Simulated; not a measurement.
# MgO, PBE0: a self-consistent calculation at fixed positions

Program: an electronic-structure code (development build), plane waves with its own PAW datasets. The cell matches entry 1011173 of the Crystallography Open Database, at 1.153 times its volume per atom.

## Input

Lengths are in Å, energies in eV and positions fractional. Keys for the starting density, mixing and convergence are left out.

```yaml
crystal:
  lattice:
    - [0.0, 2.212442, 2.212442]
    - [2.212442, 0.0, 2.212442]
    - [2.212442, 2.212442, 0.0]
  atoms:
    - { symbol: Mg, position: [0.0, 0.0, 0.0] }
    - { symbol: O, position: [0.5, 0.5, 0.5] }
kpoints:
  mp_grid: { grid: [4, 4, 4], shift: [0, 0, 0] }
magnetization:
  spin_polarized: false
scf:
  occupations: { method: fermi_dirac }
hamiltonian:
  pseudopotentials: { kind: paw }
  xc: pbe0
basis:
  ecutwfc: 420
```

## Result

The hybrid ran on the mesh above. Its free energy and density were then corrected to a 7×7×7 mesh, by adding the change that a PBE run showed between the two meshes.

- Free energy: -2494.3965 eV per cell, -1247.1983 eV per atom (its zero depends on the PAW datasets)
- Valence electrons: 16
- k-points at the start of the run: 8
- Spin: not polarised

Electrons near each atom are the smooth valence density's integral over a sphere (radii in Å: Mg 1.40, O 0.95). The spheres may overlap, only waves up to 11 Å⁻¹ are summed, and the values aren't ionic charges.

| Atom | Electrons |
|---|---|
| Mg 1 | 9.29 |
| O 2 | 5.73 |

Long-wave Fourier components of the smooth valence density, as its integral over the cell times exp(-iG·r), in electrons:

| h k l | d, Å | Re | Im |
|---|---|---|---|
| 0 0 1 | 2.555 | 2.54 | 0.00 |
| 0 1 0 | 2.555 | 2.54 | 0.00 |
| 1 0 0 | 2.555 | 2.54 | 0.00 |
| 1 1 1 | 2.555 | 2.54 | 0.00 |
| 0 1 1 | 2.212 | 9.60 | 0.00 |
| 1 0 1 | 2.212 | 9.60 | 0.00 |
| 1 1 0 | 2.212 | 9.60 | 0.00 |
| 0 1 -1 | 1.564 | 6.70 | 0.00 |
| 1 0 -1 | 1.564 | 6.70 | 0.00 |
| 1 1 2 | 1.564 | 6.70 | 0.00 |
| 1 2 1 | 1.564 | 6.70 | 0.00 |
| 1 -1 0 | 1.564 | 6.70 | 0.00 |
| 2 1 1 | 1.564 | 6.70 | 0.00 |
| 0 1 2 | 1.334 | 2.73 | 0.00 |

This state isn't known to be the ground state.
